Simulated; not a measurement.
# NbP, a composed functional: a self-consistent calculation at fixed positions

Program: an electronic-structure code (development build), plane waves with its own PAW datasets. The cell is a known structure type with other elements put in, at an estimated volume. It was generated, and needn't be a real material.

## Input

Lengths are in Å, energies in eV and positions fractional. Keys for the starting density, mixing and convergence are left out.

```yaml
crystal:
  lattice:
    - [3.23702439, 0.0, 0.0]
    - [-1.6185127, 2.80334526, 0.0]
    - [0.0, 0.0, 3.20488482]
  atoms:
    - { symbol: Nb, position: [0.0, 0.0, 0.0] }
    - { symbol: P, position: [0.3333, 0.6667, 0.5] }
kpoints:
  mp_grid: { grid: [6, 6, 6], shift: [0.0, 0.0, 0.0] }
magnetization:
  spin_polarized: false
scf:
  occupations: { method: fermi_dirac }
  lower_state_search: "off"
hamiltonian:
  pseudopotentials: { kind: paw }
  xc:
    exchange: { pbe: { weight: 1.0, kappa: 0.486, mu: 0.1574 } }
    correlation: pbe
basis:
  ecutwfc: 420
```

## Result

- Free energy: -5250.8849 eV per cell, -2625.4425 eV per atom (its zero depends on the PAW datasets)
- Energy extrapolated to zero smearing: -5250.8743 eV per cell
- Valence electrons: 18
- k-points at the start of the run: 52
- Spin: not polarised

Electrons near each atom are the smooth valence density's integral over a sphere (radii in Å: Nb 1.40, P 1.39). The spheres may overlap, only waves up to 11 Å⁻¹ are summed, and the values aren't ionic charges.

| Atom | Electrons |
|---|---|
| Nb 1 | 11.78 |
| P 2 | 5.26 |

Long-wave Fourier components of the smooth valence density, as its integral over the cell times exp(-iG·r), in electrons:

| h k l | d, Å | Re | Im |
|---|---|---|---|
| 0 0 1 | 3.205 | 5.24 | 0.00 |
| 1 -1 0 | 2.803 | 5.50 | 1.30 |
| 0 1 0 | 2.803 | 5.50 | 1.30 |
| 1 0 0 | 2.803 | 5.50 | -1.30 |
| 1 -1 1 | 2.110 | 4.30 | -0.43 |
| 1 -1 -1 | 2.110 | 4.30 | -0.43 |
| 0 1 1 | 2.110 | 4.30 | -0.43 |
| 0 1 -1 | 2.110 | 4.30 | -0.43 |
| 1 0 1 | 2.110 | 4.30 | 0.43 |
| 1 0 -1 | 2.110 | 4.30 | 0.43 |
| 1 -2 0 | 1.619 | 2.18 | 0.00 |
| 2 -1 0 | 1.619 | 2.18 | 0.00 |
| 1 1 0 | 1.619 | 2.18 | 0.00 |
| 0 0 2 | 1.602 | 2.04 | 0.00 |

This state isn't known to be the ground state.
